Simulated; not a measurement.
# Mn4Tb2, PBE: a self-consistent calculation at fixed positions

Program: an electronic-structure code (development build), plane waves with its own PAW datasets. The cell matches entry 1539314 of the Crystallography Open Database, at 0.987 times its volume per atom.

## Input

Lengths are in Å, energies in eV and positions fractional. Keys for the starting density, mixing and convergence are left out.

```yaml
crystal:
  lattice:
    - [0.0, 3.793519, 3.793519]
    - [3.793519, 0.0, 3.793519]
    - [3.793519, 3.793519, 0.0]
  atoms:
    - { symbol: Mn, position: [0.625, 0.625, 0.625] }
    - { symbol: Mn, position: [0.125, 0.625, 0.625] }
    - { symbol: Mn, position: [0.625, 0.625, 0.125] }
    - { symbol: Mn, position: [0.625, 0.125, 0.625] }
    - { symbol: Tb, position: [0.0, 0.0, 0.0] }
    - { symbol: Tb, position: [0.25, 0.25, 0.25] }
kpoints:
  mp_grid: { grid: [4, 4, 4], shift: [0.0, 0.0, 0.0] }
magnetization:
  spin_polarized: false
scf:
  occupations: { method: fermi_dirac }
  lower_state_search: "off"
hamiltonian:
  pseudopotentials: { kind: paw }
  xc: pbe
basis:
  ecutwfc: 420
```

## Result

- Free energy: -35470.6781 eV per cell, -5911.7797 eV per atom (its zero depends on the PAW datasets)
- Energy extrapolated to zero smearing: -35469.8138 eV per cell
- Valence electrons: 98
- k-points at the start of the run: 8
- Spin: not polarised

Electrons near each atom are the smooth valence density's integral over a sphere (radii in Å: Mn 1.40, Tb 1.40). The spheres may overlap, only waves up to 11 Å⁻¹ are summed, and the values aren't ionic charges.

| Atom | Electrons |
|---|---|
| Mn 1 | 14.42 |
| Mn 2 | 14.42 |
| Mn 3 | 14.42 |
| Mn 4 | 14.42 |
| Tb 5 | 16.95 |
| Tb 6 | 16.95 |

Long-wave Fourier components of the smooth valence density, as its integral over the cell times exp(-iG·r), in electrons:

| h k l | d, Å | Re | Im |
|---|---|---|---|
| 1 1 1 | 4.380 | -3.00 | -3.00 |
| 0 0 1 | 4.380 | -3.00 | 3.00 |
| 0 1 0 | 4.380 | -3.00 | 3.00 |
| 1 0 0 | 4.380 | -3.00 | 3.00 |
| 0 1 -1 | 2.682 | 21.1 | 0.00 |
| 1 0 -1 | 2.682 | 21.1 | 0.00 |
| 1 1 2 | 2.682 | 21.1 | 0.00 |
| 1 2 1 | 2.682 | 21.1 | 0.00 |
| 1 -1 0 | 2.682 | 21.1 | 0.00 |
| 2 1 1 | 2.682 | 21.1 | 0.00 |
| 0 1 2 | 2.288 | 21.0 | 21.0 |
| 0 2 1 | 2.288 | 21.0 | 21.0 |
| 1 0 2 | 2.288 | 21.0 | 21.0 |
| 1 1 -1 | 2.288 | 21.0 | -21.0 |

This state isn't known to be the ground state.
